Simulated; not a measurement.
# ZnMg3S4, RPBE: a self-consistent calculation at fixed positions

Program: an electronic-structure code (development build), plane waves with its own PAW datasets. The cell is a crystal's, with a point defect. It was generated, and needn't be a real material.

## Input

Lengths are in Å, energies in eV and positions fractional. Keys for the starting density, mixing and convergence are left out.

```yaml
crystal:
  lattice:
    - [-5.059652, 0.000338, 0.034133]
    - [-0.034133, -0.014552, 5.108036]
    - [2.512422, 5.214847, 2.522399]
  atoms:
    - { symbol: Zn, position: [0.0074, 0.942531, 0.024108] }
    - { symbol: Mg, position: [0.538314, 0.469208, 0.994762] }
    - { symbol: Mg, position: [0.782127, 0.723156, 0.52902] }
    - { symbol: Mg, position: [0.232859, 0.265779, 0.488568] }
    - { symbol: S, position: [0.71893, 0.258917, 0.472082] }
    - { symbol: S, position: [0.242813, 0.781625, 0.495388] }
    - { symbol: S, position: [0.028428, 0.501679, 0.000226] }
    - { symbol: S, position: [0.536766, 0.994056, 0.049105] }
kpoints:
  mp_grid: { grid: [4, 4, 4], shift: [0.5, 0.5, 0.0] }
magnetization:
  spin_polarized: false
scf:
  occupations: { method: gaussian, width: 0.071 }
  lower_state_search: "off"
hamiltonian:
  pseudopotentials: { kind: paw }
  xc: rpbe
total_charge: -2
basis:
  ecutwfc: 420
```

## Result

- Free energy: -12714.0182 eV per cell, -1589.2523 eV per atom (its zero depends on the PAW datasets)
- Energy extrapolated to zero smearing: -12714.0143 eV per cell
- Valence electrons: 68
- k-points at the start of the run: 32
- Spin: not polarised

Electrons near each atom are the smooth valence density's integral over a sphere (radii in Å: Zn 1.40, Mg 1.40, S 1.32). The spheres may overlap, only waves up to 11 Å⁻¹ are summed, and the values aren't ionic charges.

| Atom | Electrons |
|---|---|
| Zn 1 | 11.57 |
| Mg 2 | 9.35 |
| Mg 3 | 9.31 |
| Mg 4 | 9.24 |
| S 5 | 5.62 |
| S 6 | 5.65 |
| S 7 | 5.67 |
| S 8 | 5.62 |

Long-wave Fourier components of the smooth valence density, as its integral over the cell times exp(-iG·r), in electrons:

| h k l | d, Å | Re | Im |
|---|---|---|---|
| 0 0 1 | 5.222 | 1.87 | -2.73 |
| 0 1 0 | 4.599 | -0.20 | 1.96 |
| 0 1 1 | 4.578 | 0.57 | -0.86 |
| 1 0 0 | 4.554 | 4.01 | 1.55 |
| 1 0 -1 | 4.553 | 1.57 | 2.14 |
| 1 1 0 | 3.619 | 1.28 | 3.96 |
| 1 -1 -1 | 3.571 | 0.70 | -3.91 |
| 1 1 -1 | 2.980 | 18.0 | 4.57 |
| 1 1 1 | 2.969 | 19.2 | 1.63 |
| 1 -1 0 | 2.953 | 17.3 | -7.56 |
| 1 -1 -2 | 2.942 | 18.3 | -4.61 |
| 0 1 -1 | 2.884 | 3.88 | 4.10 |
| 0 1 2 | 2.869 | 3.89 | -2.71 |
| 1 0 1 | 2.868 | -1.44 | 1.28 |

This state isn't known to be the ground state.
